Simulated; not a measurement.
# O3PbTi, RPBE with spin-orbit coupling: a self-consistent calculation at fixed positions

Program: an electronic-structure code (development build), plane waves with its own PAW datasets. The cell is strained, with displaced atoms. It was generated, and needn't be a real material.

## Input

Lengths are in Å, energies in eV and positions fractional. Keys for the starting density, mixing and convergence are left out.

```yaml
crystal:
  lattice:
    - [4.04585994, -0.07096164, -0.03108194]
    - [-0.07096164, 3.90581152, 0.01582134]
    - [-0.03292031, 0.01675711, 4.15565494]
  atoms:
    - { symbol: O, position: [0.51024773, 0.02932956, 0.61101751] }
    - { symbol: O, position: [0.98450576, 0.49311246, 0.61542752] }
    - { symbol: O, position: [0.48781376, 0.50029384, 0.15250625] }
    - { symbol: Pb, position: [0.01175282, 0.96852588, 0.99657402] }
    - { symbol: Ti, position: [0.49513962, 0.51072382, 0.52314739] }
kpoints:
  mp_grid: { grid: [5, 5, 4], shift: [0.5, 0.5, 0.0] }
magnetization:
  noncollinear: true
  spin_orbit: true
scf:
  occupations: { method: gaussian, width: 0.0293 }
hamiltonian:
  pseudopotentials: { kind: paw_fr }
  xc: rpbe
basis:
  ecutwfc: 420
```

## Result

- Free energy: -16174.6049 eV per cell, -3234.9210 eV per atom (its zero depends on the PAW datasets)
- Energy extrapolated to zero smearing: -16174.6049 eV per cell
- Valence electrons: 44
- k-points at the start of the run: 51
- Spin: spinor wavefunctions, with every site's spin moment under 0.01 μB

Electrons near each atom are the smooth valence density's integral over a sphere (radii in Å: O 0.95, Pb 1.40, Ti 1.40). The spheres may overlap, only waves up to 11 Å⁻¹ are summed, and the values aren't ionic charges.

| Atom | Electrons |
|---|---|
| O 1 | 5.71 |
| O 2 | 5.67 |
| O 3 | 5.93 |
| Pb 4 | 11.83 |
| Ti 5 | 12.82 |

Long-wave Fourier components of the smooth valence density, as the integral over the cell of the density times exp(-iG·r), in electrons:

| h k l | d, Å | Re | Im |
|---|---|---|---|
| 0 0 1 | 4.155 | -4.07 | 4.03 |
| 1 0 0 | 4.043 | -4.38 | -0.52 |
| 0 1 0 | 3.904 | -4.59 | 1.22 |
| 1 0 -1 | 2.920 | 12.5 | -3.86 |
| 1 0 1 | 2.876 | 10.9 | 1.74 |
| 1 -1 0 | 2.860 | 9.37 | -1.66 |
| 0 1 1 | 2.856 | 11.9 | 4.24 |
| 0 1 -1 | 2.834 | 10.6 | -0.88 |
| 1 1 0 | 2.760 | 9.41 | 1.37 |
| 1 -1 -1 | 2.374 | 6.79 | 5.61 |
| 1 -1 1 | 2.338 | 7.87 | -8.29 |
| 1 1 -1 | 2.304 | 7.15 | 7.45 |
| 1 1 1 | 2.294 | 7.10 | -5.97 |
| 0 0 2 | 2.078 | 9.17 | -10.6 |

This state isn't known to be the ground state.
